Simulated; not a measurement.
# Yb2Cl2O4H4, a composed functional: a self-consistent calculation at fixed positions

Program: an electronic-structure code (development build), plane waves with its own PAW datasets. The cell is disordered. It was generated, and needn't be a real material.

## Input

Lengths are in Å, energies in eV and positions fractional. Keys for the starting density, mixing and convergence are left out.

```yaml
crystal:
  lattice:
    - [5.681031, -0.358973, -0.358794]
    - [-1.006446, 5.507542, -0.915058]
    - [-0.360493, 0.292506, 4.662543]
  atoms:
    - { symbol: Yb, position: [0.430583, 0.882073, 0.723393] }
    - { symbol: Yb, position: [0.231799, 0.323348, 0.2575] }
    - { symbol: Cl, position: [0.953249, 0.845524, 0.941095] }
    - { symbol: Cl, position: [0.590956, 0.438503, 0.861931] }
    - { symbol: O, position: [0.852055, 0.232944, 0.812777] }
    - { symbol: O, position: [0.956329, 0.00355, 0.549017] }
    - { symbol: H, position: [0.314112, 0.916089, 0.206591] }
    - { symbol: H, position: [0.694611, 0.798168, 0.352364] }
    - { symbol: O, position: [0.879967, 0.574539, 0.220865] }
    - { symbol: O, position: [0.770162, 0.047213, 0.206576] }
    - { symbol: H, position: [0.909847, 0.521565, 0.783339] }
    - { symbol: H, position: [0.786968, 0.422283, 0.509741] }
kpoints:
  mp_grid: { grid: [4, 4, 4], shift: [0.5, 0.5, 0.0] }
magnetization:
  spin_polarized: false
scf:
  occupations: { method: fermi_dirac }
  lower_state_search: "off"
hamiltonian:
  pseudopotentials: { kind: paw }
  xc: { exchange: { rpw86: 0.62, pbe: 0.38 }, correlation: vwn5 }
basis:
  ecutwfc: 420
```

## Result

- Free energy: -32423.5371 eV per cell, -2701.9614 eV per atom (its zero depends on the PAW datasets)
- Energy extrapolated to zero smearing: -32423.3957 eV per cell
- Valence electrons: 90
- k-points at the start of the run: 32
- Spin: not polarised

Electrons near each atom are the smooth valence density's integral over a sphere (radii in Å: Yb 1.40, Cl 1.28, O 0.95, H 0.66). The spheres may overlap, only waves up to 11 Å⁻¹ are summed, and the values aren't ionic charges.

| Atom | Electrons |
|---|---|
| Yb 1 | 21.90 |
| Yb 2 | 21.89 |
| Cl 3 | 6.31 |
| Cl 4 | 6.37 |
| O 5 | 5.45 |
| O 6 | 5.40 |
| H 7 | 0.66 |
| H 8 | 0.47 |
| O 9 | 5.47 |
| O 10 | 5.45 |
| H 11 | 0.54 |
| H 12 | 0.49 |

Long-wave Fourier components of the smooth valence density, as its integral over the cell times exp(-iG·r), in electrons:

| h k l | d, Å | Re | Im |
|---|---|---|---|
| 0 1 0 | 5.482 | 10.0 | -5.80 |
| 1 0 0 | 5.475 | -2.28 | -8.36 |
| 0 0 1 | 4.602 | 2.48 | 0.91 |
| 1 -1 0 | 4.454 | 1.76 | 13.3 |
| 1 0 -1 | 3.856 | 11.3 | 24.9 |
| 0 1 -1 | 3.760 | 16.8 | -20.1 |
| 1 1 0 | 3.474 | -13.1 | -7.22 |
| 0 1 1 | 3.328 | -26.6 | 17.7 |
| 1 0 1 | 3.263 | -7.43 | -12.2 |
| 1 -1 -1 | 3.260 | -4.39 | 22.3 |
| 1 -1 1 | 3.144 | 4.52 | -31.6 |
| 1 1 -1 | 3.057 | -21.6 | -15.3 |
| 0 2 0 | 2.741 | -0.34 | 27.5 |
| 2 0 0 | 2.738 | -3.70 | 19.4 |

This state isn't known to be the ground state.
